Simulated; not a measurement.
# C2B4Ru4, PBEsol: a self-consistent calculation at fixed positions

Program: an electronic-structure code (development build), plane waves with its own PAW datasets. The cell is a known structure type with other elements put in, then strained and with its atoms displaced. It was generated, and needn't be a real material.

## Input

Lengths are in Å, energies in eV and positions fractional. Keys for the starting density, mixing and convergence are left out.

```yaml
crystal:
  lattice:
    - [4.330506, 0.006558, 0.001569]
    - [0.006558, 4.312349, -0.001455]
    - [0.002694, -0.002498, 7.409153]
  atoms:
    - { symbol: C, position: [0.967824, 0.477803, 0.209672] }
    - { symbol: C, position: [0.505402, 0.032244, 0.779843] }
    - { symbol: B, position: [0.261457, 0.515818, 0.036932] }
    - { symbol: B, position: [0.499162, 0.767035, 0.944708] }
    - { symbol: B, position: [0.752091, 0.513465, 0.042271] }
    - { symbol: B, position: [0.508391, 0.243465, 0.946976] }
    - { symbol: Ru, position: [0.007304, 0.993832, 0.49953] }
    - { symbol: Ru, position: [0.493992, 0.500031, 0.493219] }
    - { symbol: Ru, position: [0.499463, 0.000523, 0.208014] }
    - { symbol: Ru, position: [0.999072, 0.526106, 0.79369] }
kpoints:
  mp_grid: { grid: [4, 4, 3], shift: [0.0, 0.0, 0.5] }
magnetization:
  spin_polarized: false
scf:
  occupations: { method: fermi_dirac, width: 0.012 }
  lower_state_search: "off"
hamiltonian:
  pseudopotentials: { kind: paw }
  xc: pbesol
basis:
  ecutwfc: 420
```

## Result

- Free energy: -24353.8504 eV per cell, -2435.3850 eV per atom (its zero depends on the PAW datasets)
- Energy extrapolated to zero smearing: -24353.8486 eV per cell
- Valence electrons: 84
- k-points at the start of the run: 26
- Spin: not polarised

Electrons near each atom are the smooth valence density's integral over a sphere (radii in Å: C 1.06, B 1.15, Ru 1.40). The spheres may overlap, only waves up to 11 Å⁻¹ are summed, and the values aren't ionic charges.

| Atom | Electrons |
|---|---|
| C 1 | 3.51 |
| C 2 | 3.63 |
| B 3 | 3.26 |
| B 4 | 3.38 |
| B 5 | 3.52 |
| B 6 | 3.50 |
| Ru 7 | 14.51 |
| Ru 8 | 14.52 |
| Ru 9 | 14.85 |
| Ru 10 | 14.92 |

Long-wave Fourier components of the smooth valence density, as its integral over the cell times exp(-iG·r), in electrons:

| h k l | d, Å | Re | Im |
|---|---|---|---|
| 0 0 1 | 7.409 | -9.80 | -0.19 |
| 1 0 0 | 4.330 | -4.20 | -0.20 |
| 0 1 0 | 4.312 | -3.56 | 1.80 |
| 1 0 1 | 3.740 | -2.80 | 17.0 |
| 1 0 -1 | 3.737 | -3.51 | -14.6 |
| 0 1 -1 | 3.728 | -1.86 | 15.1 |
| 0 1 1 | 3.726 | -5.00 | -14.8 |
| 0 0 2 | 3.705 | 4.08 | 1.49 |
| 1 1 0 | 3.060 | -4.45 | 1.60 |
| 1 -1 0 | 3.051 | -4.82 | -2.72 |
| 1 1 1 | 2.829 | -26.3 | -0.42 |
| 1 1 -1 | 2.829 | -21.2 | 0.48 |
| 1 -1 1 | 2.822 | -22.3 | -0.53 |
| 1 -1 -1 | 2.820 | -25.4 | 0.26 |

This state isn't known to be the ground state.
